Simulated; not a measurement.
# SrCrO3, r2SCAN: a self-consistent calculation at fixed positions

Program: an electronic-structure code (development build), plane waves with its own PAW datasets. The cell is a known structure type with other elements put in, at an estimated volume. It was generated, and needn't be a real material.

## Input

Lengths are in Å, energies in eV and positions fractional. Keys for the starting density, mixing and convergence are left out.

```yaml
crystal:
  lattice:
    - [4.05414732, 0.0, 0.0]
    - [0.0, 4.05414732, 0.0]
    - [0.0, 0.0, 4.05414732]
  atoms:
    - { symbol: Sr, position: [0.5, 0.5, 0.5] }
    - { symbol: Cr, position: [0.0, 0.0, 0.0] }
    - { symbol: O, position: [0.5, 0.0, 0.0] }
    - { symbol: O, position: [0.0, 0.5, 0.0] }
    - { symbol: O, position: [0.0, 0.0, 0.5] }
kpoints:
  mp_grid: { grid: [5, 5, 5], shift: [0.5, 0.5, 0.5] }
magnetization:
  spin_polarized: false
scf:
  occupations: { method: fermi_dirac, width: 0.022 }
  lower_state_search: "off"
hamiltonian:
  pseudopotentials: { kind: paw }
  xc: r2scan
basis:
  ecutwfc: 500
```

## Result

- Free energy: -8647.1406 eV per cell, -1729.4281 eV per atom (its zero depends on the PAW datasets)
- Energy extrapolated to zero smearing: -8647.1284 eV per cell
- Valence electrons: 42
- k-points at the start of the run: 10
- Spin: not polarised

Electrons near each atom are the smooth valence density's integral over a sphere (radii in Å: Sr 1.40, Cr 1.40, O 0.95). The spheres may overlap, only waves up to 11 Å⁻¹ are summed, and the values aren't ionic charges.

| Atom | Electrons |
|---|---|
| Sr 1 | 7.96 |
| Cr 2 | 13.66 |
| O 3 | 5.63 |
| O 4 | 5.63 |
| O 5 | 5.63 |

Long-wave Fourier components of the smooth valence density, as its integral over the cell times exp(-iG·r), in electrons:

| h k l | d, Å | Re | Im |
|---|---|---|---|
| 0 0 1 | 4.054 | 9.78 | 0.00 |
| 0 1 0 | 4.054 | 9.78 | 0.00 |
| 1 0 0 | 4.054 | 9.78 | 0.00 |
| 0 1 1 | 2.867 | 8.87 | 0.00 |
| 0 1 -1 | 2.867 | 8.87 | 0.00 |
| 1 0 1 | 2.867 | 8.87 | 0.00 |
| 1 0 -1 | 2.867 | 8.87 | 0.00 |
| 1 1 0 | 2.867 | 8.87 | 0.00 |
| 1 -1 0 | 2.867 | 8.87 | 0.00 |
| 1 1 1 | 2.341 | -6.58 | 0.00 |
| 1 1 -1 | 2.341 | -6.58 | 0.00 |
| 1 -1 1 | 2.341 | -6.58 | 0.00 |
| 1 -1 -1 | 2.341 | -6.58 | 0.00 |
| 0 0 2 | 2.027 | 18.1 | 0.00 |

This state isn't known to be the ground state.
